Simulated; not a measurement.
# HGeSrGa, PBE: a self-consistent calculation at fixed positions

Program: an electronic-structure code (development build), plane waves with its own PAW datasets. The cell is strained, with displaced atoms. It was generated, and needn't be a real material.

## Input

Lengths are in Å, energies in eV and positions fractional. Keys for the starting density, mixing and convergence are left out.

```yaml
crystal:
  lattice:
    - [2.09946, 3.765741, 0.081234]
    - [-2.099964, 3.766032, -0.066122]
    - [0.17407, 0.010307, 4.917381]
  atoms:
    - { symbol: H, position: [0.679852, 0.614205, 0.90971] }
    - { symbol: Ge, position: [0.361358, 0.36118, 0.434925] }
    - { symbol: Sr, position: [0.016253, 0.007054, 0.018247] }
    - { symbol: Ga, position: [0.641782, 0.670929, 0.555651] }
kpoints:
  mp_grid: { grid: [5, 5, 4], shift: [0.0, 0.0, 0.0] }
magnetization:
  spin_polarized: false
scf:
  occupations: { method: fermi_dirac }
  lower_state_search: "off"
hamiltonian:
  pseudopotentials: { kind: paw }
  xc: pbe
basis:
  ecutwfc: 420
```

## Result

- Free energy: -11639.5073 eV per cell, -2909.8768 eV per atom (its zero depends on the PAW datasets)
- Energy extrapolated to zero smearing: -11639.4994 eV per cell
- Valence electrons: 38
- k-points at the start of the run: 51
- Spin: not polarised

Electrons near each atom are the smooth valence density's integral over a sphere (radii in Å: H 0.66, Ge 1.40, Sr 1.40, Ga 1.40). The spheres may overlap, only waves up to 11 Å⁻¹ are summed, and the values aren't ionic charges.

| Atom | Electrons |
|---|---|
| H 1 | 0.67 |
| Ge 2 | 13.07 |
| Sr 3 | 8.06 |
| Ga 4 | 12.21 |

Long-wave Fourier components of the smooth valence density, as its integral over the cell times exp(-iG·r), in electrons:

| h k l | d, Å | Re | Im |
|---|---|---|---|
| 0 0 1 | 4.908 | -13.6 | -1.32 |
| 1 1 0 | 3.766 | -0.26 | -0.19 |
| 0 1 0 | 3.663 | -6.68 | 0.79 |
| 1 0 0 | 3.662 | -7.99 | -0.33 |
| 1 0 1 | 3.029 | 9.68 | 0.11 |
| 0 1 -1 | 3.023 | 20.0 | -0.69 |
| 1 1 1 | 2.994 | 16.2 | -3.29 |
| 1 1 -1 | 2.982 | 2.14 | -1.00 |
| 0 1 1 | 2.855 | 7.51 | -0.31 |
| 1 0 -1 | 2.850 | 20.3 | 0.36 |
| 0 0 2 | 2.454 | 15.6 | 0.75 |
| 1 2 0 | 2.154 | 17.0 | -3.33 |
| 2 1 0 | 2.154 | 16.8 | -2.39 |
| 1 0 2 | 2.101 | 2.98 | -1.13 |

This state isn't known to be the ground state.
